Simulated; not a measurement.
# Ho2C4, PBE: a self-consistent calculation at fixed positions

Program: an electronic-structure code (development build), plane waves with its own PAW datasets. The cell is strained, with displaced atoms. It was generated, and needn't be a real material.

## Input

Lengths are in Å, energies in eV and positions fractional. Keys for the starting density, mixing and convergence are left out.

```yaml
crystal:
  lattice:
    - [-1.613507, 5.340178, 2.838183]
    - [3.545497, 0.079607, 0.047197]
    - [1.772721, 1.97465, -3.089718]
  atoms:
    - { symbol: Ho, position: [0.997877, 0.997975, 0.019138] }
    - { symbol: Ho, position: [0.500779, 0.989183, 0.49652] }
    - { symbol: C, position: [0.197797, 0.390786, 0.4229] }
    - { symbol: C, position: [0.690231, 0.384097, 0.912758] }
    - { symbol: C, position: [0.304348, 0.624772, 0.078045] }
    - { symbol: C, position: [0.809561, 0.588081, 0.600979] }
kpoints:
  mp_grid: { grid: [3, 6, 5], shift: [0.5, 0.5, 0.5] }
magnetization:
  spin_polarized: false
scf:
  occupations: { method: fermi_dirac }
  lower_state_search: "off"
hamiltonian:
  pseudopotentials: { kind: paw }
  xc: pbe
basis:
  ecutwfc: 420
```

## Result

- Free energy: -23638.1557 eV per cell, -3939.6926 eV per atom (its zero depends on the PAW datasets)
- Energy extrapolated to zero smearing: -23637.5496 eV per cell
- Valence electrons: 58
- k-points at the start of the run: 45
- Spin: not polarised

Electrons near each atom are the smooth valence density's integral over a sphere (radii in Å: Ho 1.40, C 1.06). The spheres may overlap, only waves up to 11 Å⁻¹ are summed, and the values aren't ionic charges.

| Atom | Electrons |
|---|---|
| Ho 1 | 19.06 |
| Ho 2 | 19.07 |
| C 3 | 4.05 |
| C 4 | 4.22 |
| C 5 | 4.06 |
| C 6 | 4.22 |

Long-wave Fourier components of the smooth valence density, as the integral over the cell of the density times exp(-iG·r), in electrons:

| h k l | d, Å | Re | Im |
|---|---|---|---|
| 1 0 0 | 6.074 | -0.05 | 0.23 |
| 0 0 1 | 3.657 | 0.02 | -1.64 |
| 1 0 1 | 3.231 | 20.5 | -1.07 |
| 0 1 1 | 3.139 | 0.43 | -2.82 |
| 0 1 0 | 3.100 | 20.2 | 0.95 |
| 1 -1 0 | 3.073 | -0.57 | 0.78 |
| 1 0 -1 | 3.044 | 28.6 | 1.49 |
| 2 0 0 | 3.037 | 20.1 | 0.28 |
| 1 -1 -1 | 3.024 | 19.9 | 0.35 |
| 1 1 1 | 2.601 | 32.4 | -0.17 |
| 1 1 0 | 2.529 | 0.29 | -0.64 |
| 2 -1 0 | 2.485 | 30.9 | -0.94 |
| 2 0 1 | 2.418 | -0.14 | -1.47 |
| 2 -1 -1 | 2.415 | -0.19 | 2.88 |

This state isn't known to be the ground state. Spin polarisation was switched off, and a magnetic state may lie much lower.
